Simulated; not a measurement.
# Sr4Cr2H6, r2SCAN: a self-consistent calculation at fixed positions

Program: an electronic-structure code (development build), plane waves with its own PAW datasets. The cell is a known structure type with other elements put in, then strained and with its atoms displaced. It was generated, and needn't be a real material.

## Input

Lengths are in Å, energies in eV and positions fractional. Keys for the starting density, mixing and convergence are left out.

```yaml
crystal:
  lattice:
    - [5.604188, -0.108067, 0.01438]
    - [2.416323, 5.001124, 0.070955]
    - [2.438808, 0.967033, 6.036093]
  atoms:
    - { symbol: Sr, position: [0.304641, 0.053123, 0.827061] }
    - { symbol: Sr, position: [0.690339, 0.942467, 0.175493] }
    - { symbol: Sr, position: [0.092632, 0.678599, 0.691591] }
    - { symbol: Sr, position: [0.917099, 0.335461, 0.367494] }
    - { symbol: Cr, position: [0.397847, 0.519086, 0.201221], spin: 3.0 }
    - { symbol: Cr, position: [0.64402, 0.43352, 0.826468], spin: -3.0 }
    - { symbol: H, position: [0.152036, 0.828862, 0.238253] }
    - { symbol: H, position: [0.880699, 0.150273, 0.755921] }
    - { symbol: H, position: [0.291054, 0.419375, 0.989746] }
    - { symbol: H, position: [0.702973, 0.581109, 0.005565] }
    - { symbol: H, position: [0.369511, 0.299653, 0.42685] }
    - { symbol: H, position: [0.592226, 0.656489, 0.608064] }
kpoints:
  mp_grid: { grid: [4, 4, 3], shift: [0.0, 0.5, 0.5] }
magnetization:
  spin_polarized: true
scf:
  occupations: { method: cold, width: 0.0503 }
hamiltonian:
  pseudopotentials: { kind: paw }
  xc: r2scan
basis:
  ecutwfc: 500
```

## Result

- Free energy: -21080.6952 eV per cell, -1756.7246 eV per atom (its zero depends on the PAW datasets)
- Energy extrapolated to zero smearing: -21080.6953 eV per cell
- Valence electrons: 74
- k-points at the start of the run: 24
- Spin: collinear
- Total spin moment of the cell: about 0.2 μB

Electrons near each atom are the smooth valence density's integral over a sphere (radii in Å: Sr 1.40, Cr 1.40, H 0.66). The spheres may overlap, only waves up to 11 Å⁻¹ are summed, and the values aren't ionic charges. The spin moments are the program's own, from other spheres that don't overlap.

| Atom | Electrons | Spin moment, μB |
|---|---|---|
| Sr 1 | 8.18 | 0.03 |
| Sr 2 | 8.19 | -0.04 |
| Sr 3 | 8.19 | 0.01 |
| Sr 4 | 8.19 | -0.01 |
| Cr 5 | 13.68 | 2.02 |
| Cr 6 | 13.79 | -1.88 |
| H 7 | 0.68 | 0.00 |
| H 8 | 0.73 | 0.00 |
| H 9 | 0.67 | 0.00 |
| H 10 | 0.70 | 0.00 |
| H 11 | 0.72 | -0.01 |
| H 12 | 0.73 | 0.01 |

Long-wave Fourier components of the smooth valence density, as its integral over the cell times exp(-iG·r), in electrons:

| h k l | d, Å | Re | Im |
|---|---|---|---|
| 0 0 1 | 6.016 | 9.09 | 0.89 |
| 0 1 0 | 4.966 | -17.6 | -3.05 |
| 1 0 0 | 4.889 | -10.5 | 1.50 |
| 1 0 1 | 4.454 | -12.9 | 4.79 |
| 1 1 1 | 4.444 | 12.9 | 2.03 |
| 1 1 0 | 4.303 | 13.2 | -0.14 |
| 0 1 1 | 4.217 | 0.31 | 1.44 |
| 0 1 -1 | 3.533 | -1.63 | -1.07 |
| 1 0 -1 | 3.361 | -9.83 | -1.83 |
| 1 1 2 | 3.123 | 8.66 | -2.79 |
| 0 0 2 | 3.008 | -22.0 | 3.75 |
| 1 -1 0 | 3.005 | 2.80 | -2.70 |
| 1 1 -1 | 2.979 | -4.32 | 0.14 |
| 1 0 2 | 2.959 | 1.01 | 2.94 |

This state isn't known to be the ground state.
